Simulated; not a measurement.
# Nb2MnBa3O9, r2SCAN: a self-consistent calculation at fixed positions

Program: an electronic-structure code (development build), plane waves with its own PAW datasets. The cell matches entry 1528696 of the Crystallography Open Database, at 1.020 times its volume per atom.

## Input

Lengths are in Å, energies in eV and positions fractional. Keys for the starting density, mixing and convergence are left out.

```yaml
crystal:
  lattice:
    - [5.85160225, 0.0, 0.0]
    - [-2.92579609, 5.06763217, 0.0]
    - [0.0, 0.0, 7.19174983]
  atoms:
    - { symbol: Nb, position: [0.3333, 0.6667, 0.174] }
    - { symbol: Nb, position: [0.6667, 0.3333, 0.826] }
    - { symbol: Mn, position: [0.0, 0.0, 0.5] }
    - { symbol: Ba, position: [0.0, 0.0, 0.0] }
    - { symbol: Ba, position: [0.3333, 0.6667, 0.6659] }
    - { symbol: Ba, position: [0.6667, 0.3333, 0.3341] }
    - { symbol: O, position: [0.5, 0.0, 0.0] }
    - { symbol: O, position: [0.0, 0.5, 0.0] }
    - { symbol: O, position: [0.5, 0.5, 0.0] }
    - { symbol: O, position: [0.1732, 0.3464, 0.3216] }
    - { symbol: O, position: [0.6536, 0.8268, 0.3216] }
    - { symbol: O, position: [0.1732, 0.8268, 0.3216] }
    - { symbol: O, position: [0.3464, 0.1732, 0.6784] }
    - { symbol: O, position: [0.8268, 0.6536, 0.6784] }
    - { symbol: O, position: [0.8268, 0.1732, 0.6784] }
kpoints:
  mp_grid: { grid: [4, 4, 3], shift: [0.0, 0.0, 0.5] }
magnetization:
  spin_polarized: false
scf:
  occupations: { method: gaussian, width: 0.1532 }
  lower_state_search: "off"
hamiltonian:
  pseudopotentials: { kind: paw }
  xc: r2scan
basis:
  ecutwfc: 500
```

## Result

- Free energy: -36061.6403 eV per cell, -2404.1094 eV per atom (its zero depends on the PAW datasets)
- Energy extrapolated to zero smearing: -36061.5882 eV per cell
- Valence electrons: 125
- k-points at the start of the run: 17
- Spin: not polarised

Electrons near each atom are the smooth valence density's integral over a sphere (radii in Å: Nb 1.40, Mn 1.40, Ba 1.40, O 0.95). The spheres may overlap, only waves up to 11 Å⁻¹ are summed, and the values aren't ionic charges.

| Atom | Electrons |
|---|---|
| Nb 1 | 11.92 |
| Nb 2 | 11.92 |
| Mn 3 | 14.25 |
| Ba 4 | 7.37 |
| Ba 5 | 7.36 |
| Ba 6 | 7.36 |
| O 7 | 5.75 |
| O 8 | 5.75 |
| O 9 | 5.75 |
| O 10 | 5.73 |
| O 11 | 5.73 |
| O 12 | 5.73 |
| O 13 | 5.73 |
| O 14 | 5.73 |
| O 15 | 5.73 |

Long-wave Fourier components of the smooth valence density, as its integral over the cell times exp(-iG·r), in electrons:

| h k l | d, Å | Re | Im |
|---|---|---|---|
| 0 0 1 | 7.192 | -1.31 | 0.00 |
| 0 1 0 | 5.068 | 1.49 | 0.00 |
| 1 0 0 | 5.068 | 1.49 | 0.00 |
| 1 -1 0 | 5.068 | 1.48 | 0.00 |
| 0 1 1 | 4.143 | -0.47 | 0.00 |
| 0 1 -1 | 4.143 | -29.1 | 0.00 |
| 1 0 1 | 4.143 | -29.1 | 0.00 |
| 1 0 -1 | 4.143 | -0.47 | 0.00 |
| 1 -1 1 | 4.143 | -0.47 | 0.00 |
| 1 -1 -1 | 4.143 | -29.1 | 0.00 |
| 0 0 2 | 3.596 | -1.30 | 0.00 |
| 0 1 2 | 2.933 | 19.7 | 0.00 |
| 0 1 -2 | 2.933 | 4.99 | 0.00 |
| 1 0 2 | 2.933 | 4.99 | 0.00 |

This state isn't known to be the ground state.
